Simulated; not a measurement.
# Te2Er6Fe, PBE: a self-consistent calculation at fixed positions

Program: an electronic-structure code (development build), plane waves with its own PAW datasets. The cell is a known structure type with other elements put in, then strained and with its atoms displaced. It was generated, and needn't be a real material.

## Input

Lengths are in Å, energies in eV and positions fractional. Keys for the starting density, mixing and convergence are left out.

```yaml
crystal:
  lattice:
    - [7.890432, 0.080475, 0.108622]
    - [-3.875523, 6.653741, -0.142939]
    - [0.052896, -0.049836, 3.849142]
  atoms:
    - { symbol: Te, position: [0.371618, 0.677714, 0.95502] }
    - { symbol: Te, position: [0.664926, 0.338391, 0.065355] }
    - { symbol: Er, position: [0.569132, 0.011779, 0.508318] }
    - { symbol: Er, position: [0.394807, 0.391143, 0.550145] }
    - { symbol: Er, position: [0.998783, 0.592882, 0.48738] }
    - { symbol: Fe, position: [0.973858, 0.987239, 0.476589] }
    - { symbol: Er, position: [0.219044, 0.975112, 0.038079] }
    - { symbol: Er, position: [0.754902, 0.745884, 0.050338] }
    - { symbol: Er, position: [0.01687, 0.254673, 0.006755] }
kpoints:
  mp_grid: { grid: [3, 3, 5], shift: [0.5, 0.5, 0.5] }
magnetization:
  spin_polarized: false
scf:
  occupations: { method: fermi_dirac }
  lower_state_search: "off"
hamiltonian:
  pseudopotentials: { kind: paw }
  xc: pbe
basis:
  ecutwfc: 420
```

## Result

- Free energy: -90960.1232 eV per cell, -10106.6804 eV per atom (its zero depends on the PAW datasets)
- Energy extrapolated to zero smearing: -90958.6627 eV per cell
- Valence electrons: 180
- k-points at the start of the run: 23
- Spin: not polarised

Electrons near each atom are the smooth valence density's integral over a sphere (radii in Å: Te 1.40, Er 1.40, Fe 1.40). The spheres may overlap, only waves up to 11 Å⁻¹ are summed, and the values aren't ionic charges.

| Atom | Electrons |
|---|---|
| Te 1 | 14.43 |
| Te 2 | 14.43 |
| Er 3 | 20.19 |
| Er 4 | 20.22 |
| Er 5 | 20.17 |
| Fe 6 | 15.86 |
| Er 7 | 20.27 |
| Er 8 | 20.36 |
| Er 9 | 20.22 |

Long-wave Fourier components of the smooth valence density, as its integral over the cell times exp(-iG·r), in electrons:

| h k l | d, Å | Re | Im |
|---|---|---|---|
| 1 0 0 | 6.858 | 8.18 | -1.02 |
| 1 -1 0 | 6.733 | 10.4 | -3.73 |
| 0 1 0 | 6.691 | 7.66 | 1.93 |
| 2 -1 0 | 3.943 | 7.14 | -2.89 |
| 1 1 0 | 3.918 | -3.38 | 0.78 |
| 1 -2 0 | 3.848 | -6.85 | -1.75 |
| 0 0 1 | 3.847 | 7.91 | -8.43 |
| 2 0 0 | 3.429 | 21.2 | 0.42 |
| 1 -1 1 | 3.395 | -1.07 | 2.17 |
| 0 1 -1 | 3.374 | -0.98 | 9.85 |
| 1 0 1 | 3.371 | 15.3 | -9.32 |
| 2 -2 0 | 3.366 | 16.0 | 6.70 |
| 0 2 0 | 3.346 | 9.51 | 6.59 |
| 1 0 -1 | 3.340 | -4.20 | 8.76 |

This state isn't known to be the ground state.
